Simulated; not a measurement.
# Mn2W2O8, PBE +U: a self-consistent calculation at fixed positions

Program: an electronic-structure code (development build), plane waves with its own PAW datasets. The cell matches entry 9013908 of the Crystallography Open Database, at 1.011 times its volume per atom.

## Input

Lengths are in Å, energies in eV and positions fractional. Keys for the starting density, mixing and convergence are left out.

```yaml
crystal:
  lattice:
    - [4.8448567, 0.0, 0.0]
    - [0.0, 5.78147347, 0.0]
    - [-0.09977332, 0.0, 5.01376484]
  atoms:
    - { symbol: Mn, position: [0.5, 0.6849, 0.25], spin: 4.5 }
    - { symbol: Mn, position: [0.5, 0.3151, 0.75], spin: -4.5 }
    - { symbol: W, position: [0.0, 0.18, 0.25], spin: 1.0 }
    - { symbol: W, position: [0.0, 0.82, 0.75], spin: -1.0 }
    - { symbol: O, position: [0.211, 0.102, 0.941], spin: 0.0 }
    - { symbol: O, position: [0.789, 0.102, 0.559], spin: 0.0 }
    - { symbol: O, position: [0.789, 0.898, 0.059], spin: 0.0 }
    - { symbol: O, position: [0.211, 0.898, 0.441], spin: 0.0 }
    - { symbol: O, position: [0.25, 0.375, 0.392], spin: 0.0 }
    - { symbol: O, position: [0.75, 0.375, 0.108], spin: 0.0 }
    - { symbol: O, position: [0.75, 0.625, 0.608], spin: 0.0 }
    - { symbol: O, position: [0.25, 0.625, 0.892], spin: 0.0 }
kpoints:
  mp_grid: { grid: [4, 3, 4], shift: [0.0, 0.0, 0.0] }
magnetization:
  spin_polarized: true
scf:
  occupations: { method: gaussian, width: 0.0471 }
hamiltonian:
  pseudopotentials: { kind: paw }
  xc: pbe
  hubbard:
    projectors: all-electron-ortho-atomic
    sites:
      - { species: Mn, l: d, u_eff: 1.58 }
      - { species: W, l: d, u_eff: 0.77 }
basis:
  ecutwfc: 420
```

## Result

- Free energy: -33108.1770 eV per cell, -2759.0147 eV per atom (its zero depends on the PAW datasets)
- Energy extrapolated to zero smearing: -33108.1770 eV per cell
- Valence electrons: 106
- k-points at the start of the run: 20
- Spin: collinear
- Total spin moment of the cell: about 0.0 μB

Electrons near each atom are the smooth valence density's integral over a sphere (radii in Å: Mn 1.40, W 1.40, O 0.95). The spheres may overlap, only waves up to 11 Å⁻¹ are summed, and the values aren't ionic charges. The spin moments are the program's own, from other spheres that don't overlap.

| Atom | Electrons | Spin moment, μB |
|---|---|---|
| Mn 1 | 14.06 | 4.09 |
| Mn 2 | 14.06 | -4.09 |
| W 3 | 13.57 | -0.02 |
| W 4 | 13.57 | 0.02 |
| O 5 | 5.78 | -0.01 |
| O 6 | 5.78 | -0.01 |
| O 7 | 5.78 | 0.01 |
| O 8 | 5.78 | 0.01 |
| O 9 | 5.78 | 0.00 |
| O 10 | 5.78 | 0.00 |
| O 11 | 5.78 | 0.00 |
| O 12 | 5.78 | 0.00 |

Long-wave Fourier components of the smooth valence density, as its integral over the cell times exp(-iG·r), in electrons:

| h k l | d, Å | Re | Im |
|---|---|---|---|
| 0 1 0 | 5.782 | 1.21 | 0.00 |
| 1 0 0 | 4.844 | 0.75 | 0.00 |
| 0 1 1 | 3.788 | 0.66 | 0.00 |
| 0 1 -1 | 3.788 | -0.66 | 0.00 |
| 1 1 0 | 3.713 | 20.3 | 0.00 |
| 1 -1 0 | 3.713 | 20.3 | 0.00 |
| 1 1 -1 | 3.006 | 31.0 | 0.00 |
| 1 -1 -1 | 3.006 | -31.0 | 0.00 |
| 1 1 1 | 2.962 | -30.3 | 0.00 |
| 1 -1 1 | 2.962 | 30.3 | 0.00 |
| 0 2 0 | 2.891 | -17.6 | 0.00 |
| 0 0 2 | 2.507 | -14.9 | 0.00 |
| 0 2 1 | 2.504 | -6.97 | 0.00 |
| 0 2 -1 | 2.504 | 6.97 | 0.00 |

This state isn't known to be the ground state.
